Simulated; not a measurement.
# Cd2As2Ca, PBE: a self-consistent calculation at fixed positions

Program: an electronic-structure code (development build), plane waves with its own PAW datasets. The cell is a known structure type with other elements put in, at an estimated volume. It was generated, and needn't be a real material.

## Input

Lengths are in Å, energies in eV and positions fractional. Keys for the starting density, mixing and convergence are left out.

```yaml
crystal:
  lattice:
    - [2.17528, 3.767695, 0.0]
    - [-2.17528, 3.767695, 0.0]
    - [0.0, 0.0, 7.365139]
  atoms:
    - { symbol: Cd, position: [0.3333, 0.3334, 0.6318] }
    - { symbol: Cd, position: [0.6667, 0.6666, 0.3682] }
    - { symbol: As, position: [0.3333, 0.3334, 0.2606] }
    - { symbol: As, position: [0.6667, 0.6666, 0.7394] }
    - { symbol: Ca, position: [0.0, 0.0, 0.0] }
kpoints:
  mp_grid: { grid: [5, 5, 3], shift: [0.0, 0.0, 0.0] }
magnetization:
  spin_polarized: false
scf:
  occupations: { method: tetrahedron }
  lower_state_search: "off"
hamiltonian:
  pseudopotentials: { kind: paw }
  xc: pbe
basis:
  ecutwfc: 420
```

## Result

- Free energy: -28040.7183 eV per cell, -5608.1437 eV per atom (its zero depends on the PAW datasets)
- Valence electrons: 80
- k-points at the start of the run: 24
- Spin: not polarised

Electrons near each atom are the smooth valence density's integral over a sphere (radii in Å: Cd 1.40, As 1.40, Ca 1.40). The spheres may overlap, only waves up to 11 Å⁻¹ are summed, and the values aren't ionic charges.

| Atom | Electrons |
|---|---|
| Cd 1 | 18.83 |
| Cd 2 | 18.83 |
| As 3 | 14.19 |
| As 4 | 14.19 |
| Ca 5 | 8.36 |

Long-wave Fourier components of the smooth valence density, as its integral over the cell times exp(-iG·r), in electrons:

| h k l | d, Å | Re | Im |
|---|---|---|---|
| 0 0 1 | 7.365 | -18.1 | 0.00 |
| 0 1 0 | 3.768 | -20.3 | 0.00 |
| 1 1 0 | 3.768 | -20.3 | 0.00 |
| 1 0 0 | 3.768 | -20.3 | 0.00 |
| 0 0 2 | 3.683 | -18.7 | 0.00 |
| 0 1 1 | 3.354 | 16.2 | 0.00 |
| 0 1 -1 | 3.354 | 16.9 | 0.00 |
| 1 1 1 | 3.354 | 16.9 | 0.00 |
| 1 1 -1 | 3.354 | 16.1 | 0.00 |
| 1 0 1 | 3.354 | 16.1 | 0.00 |
| 1 0 -1 | 3.354 | 16.9 | 0.00 |
| 0 1 2 | 2.634 | -3.87 | 0.00 |
| 0 1 -2 | 2.634 | 34.1 | 0.00 |
| 1 1 2 | 2.634 | 34.1 | 0.00 |

This state isn't known to be the ground state.
